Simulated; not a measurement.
# Ru8Cs2Bi4Cu2, PBE: a self-consistent calculation at fixed positions

Program: an electronic-structure code (development build), plane waves with its own PAW datasets. The cell is a known structure type with other elements put in, then strained and with its atoms displaced. It was generated, and needn't be a real material.

## Input

Lengths are in Å, energies in eV and positions fractional. Keys for the starting density, mixing and convergence are left out.

```yaml
crystal:
  lattice:
    - [3.895395, -0.000396, 0.007985]
    - [1.948388, -6.792936, 0.006749]
    - [-0.028559, 0.005652, -13.94325]
  atoms:
    - { symbol: Ru, position: [0.245415, 0.488853, 0.636947] }
    - { symbol: Ru, position: [0.752021, 0.507505, 0.136063] }
    - { symbol: Cs, position: [0.120425, 0.784046, 0.001253] }
    - { symbol: Cs, position: [0.883134, 0.216171, 0.500041] }
    - { symbol: Ru, position: [0.002041, 0.98476, 0.762748] }
    - { symbol: Ru, position: [0.999504, 0.014217, 0.265652] }
    - { symbol: Ru, position: [0.267003, 0.47664, 0.358131] }
    - { symbol: Ru, position: [0.738722, 0.510475, 0.85803] }
    - { symbol: Bi, position: [0.382805, 0.240361, 0.815987] }
    - { symbol: Bi, position: [0.613165, 0.760186, 0.313022] }
    - { symbol: Bi, position: [0.639802, 0.707742, 0.700671] }
    - { symbol: Bi, position: [0.347306, 0.290829, 0.204969] }
    - { symbol: Ru, position: [0.415263, 0.170201, 0.990607] }
    - { symbol: Ru, position: [0.579083, 0.833102, 0.487417] }
    - { symbol: Cu, position: [0.156068, 0.695426, 0.512464] }
    - { symbol: Cu, position: [0.848696, 0.308577, 0.009895] }
kpoints:
  mp_grid: { grid: [5, 3, 2], shift: [0.5, 0.5, 0.5] }
magnetization:
  spin_polarized: false
scf:
  occupations: { method: fermi_dirac }
  lower_state_search: "off"
hamiltonian:
  pseudopotentials: { kind: paw }
  xc: pbe
basis:
  ecutwfc: 420
```

## Result

- Free energy: -121185.3260 eV per cell, -7574.0829 eV per atom (its zero depends on the PAW datasets)
- Energy extrapolated to zero smearing: -121184.9271 eV per cell
- Valence electrons: 244
- k-points at the start of the run: 15
- Spin: not polarised

Electrons near each atom are the smooth valence density's integral over a sphere (radii in Å: Ru 1.40, Cs 1.40, Bi 1.40, Cu 1.40). The spheres may overlap, only waves up to 11 Å⁻¹ are summed, and the values aren't ionic charges.

| Atom | Electrons |
|---|---|
| Ru 1 | 15.17 |
| Ru 2 | 15.17 |
| Cs 3 | 6.71 |
| Cs 4 | 6.71 |
| Ru 5 | 14.93 |
| Ru 6 | 14.96 |
| Ru 7 | 15.06 |
| Ru 8 | 15.06 |
| Bi 9 | 13.08 |
| Bi 10 | 13.06 |
| Bi 11 | 13.07 |
| Bi 12 | 13.09 |
| Ru 13 | 15.39 |
| Ru 14 | 15.38 |
| Cu 15 | 19.35 |
| Cu 16 | 19.43 |

Long-wave Fourier components of the smooth valence density, as its integral over the cell times exp(-iG·r), in electrons:

| h k l | d, Å | Re | Im |
|---|---|---|---|
| 0 0 1 | 13.943 | -0.31 | -0.21 |
| 0 0 2 | 6.972 | 0.02 | 8.01 |
| 0 1 0 | 6.793 | -29.2 | -1.43 |
| 0 1 -1 | 6.109 | 3.48 | -57.8 |
| 0 1 1 | 6.105 | -5.36 | -58.8 |
| 0 1 -2 | 4.867 | -10.9 | -12.7 |
| 0 1 2 | 4.863 | -7.44 | 12.9 |
| 0 0 3 | 4.648 | 1.46 | 0.81 |
| 0 1 -3 | 3.837 | -4.98 | -10.6 |
| 0 1 3 | 3.834 | 4.76 | -11.9 |
| 1 1 0 | 3.745 | 0.76 | -1.49 |
| 1 0 0 | 3.744 | -0.40 | -1.44 |
| 1 1 -1 | 3.620 | 1.36 | -29.2 |
| 1 0 -1 | 3.619 | 1.30 | 28.1 |

This state isn't known to be the ground state.
